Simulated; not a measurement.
# Ti2Ge2Eu2, PBE: a self-consistent calculation at fixed positions

Program: an electronic-structure code (development build), plane waves with its own PAW datasets. The cell is a known structure type with other elements put in, then strained and with its atoms displaced. It was generated, and needn't be a real material.

## Input

Lengths are in Å, energies in eV and positions fractional. Keys for the starting density, mixing and convergence are left out.

```yaml
crystal:
  lattice:
    - [4.091177, -0.012037, 0.051558]
    - [-0.012037, 4.086085, 0.060851]
    - [0.097211, 0.114733, 8.040097]
  atoms:
    - { symbol: Ti, position: [0.766722, 0.249425, 0.007003] }
    - { symbol: Ti, position: [0.2662, 0.759422, 0.011349] }
    - { symbol: Ge, position: [0.246824, 0.281599, 0.25066] }
    - { symbol: Ge, position: [0.726319, 0.832492, 0.734814] }
    - { symbol: Eu, position: [0.250146, 0.261988, 0.654011] }
    - { symbol: Eu, position: [0.738906, 0.744646, 0.318029] }
kpoints:
  mp_grid: { grid: [5, 5, 3], shift: [0.5, 0.0, 0.5] }
magnetization:
  spin_polarized: false
scf:
  occupations: { method: fermi_dirac }
  lower_state_search: "off"
hamiltonian:
  pseudopotentials: { kind: paw }
  xc: pbe
basis:
  ecutwfc: 420
```

## Result

- Free energy: -31111.9578 eV per cell, -5185.3263 eV per atom (its zero depends on the PAW datasets)
- Energy extrapolated to zero smearing: -31111.1156 eV per cell
- Valence electrons: 86
- k-points at the start of the run: 38
- Spin: not polarised

Electrons near each atom are the smooth valence density's integral over a sphere (radii in Å: Ti 1.40, Ge 1.40, Eu 1.40). The spheres may overlap, only waves up to 11 Å⁻¹ are summed, and the values aren't ionic charges.

| Atom | Electrons |
|---|---|
| Ti 1 | 10.76 |
| Ti 2 | 10.78 |
| Ge 3 | 13.14 |
| Ge 4 | 13.04 |
| Eu 5 | 14.80 |
| Eu 6 | 14.83 |

Long-wave Fourier components of the smooth valence density, as its integral over the cell times exp(-iG·r), in electrons:

| h k l | d, Å | Re | Im |
|---|---|---|---|
| 0 0 1 | 8.036 | 5.67 | -2.68 |
| 1 0 0 | 4.090 | -2.29 | -0.14 |
| 0 1 0 | 4.085 | 2.67 | -1.24 |
| 0 0 2 | 4.018 | -17.0 | -6.29 |
| 0 1 1 | 3.685 | 0.54 | 7.99 |
| 1 0 1 | 3.682 | -1.57 | -0.31 |
| 1 0 -1 | 3.609 | 2.64 | 1.86 |
| 0 1 -1 | 3.599 | 0.84 | -6.22 |
| 0 1 2 | 2.907 | -15.4 | -2.20 |
| 1 0 2 | 2.902 | -12.4 | -2.64 |
| 1 -1 0 | 2.900 | 21.3 | 10.1 |
| 1 1 0 | 2.881 | -22.7 | 3.06 |
| 1 0 -2 | 2.831 | 15.4 | -2.20 |
| 0 1 -2 | 2.823 | 11.4 | -1.03 |

This state isn't known to be the ground state.
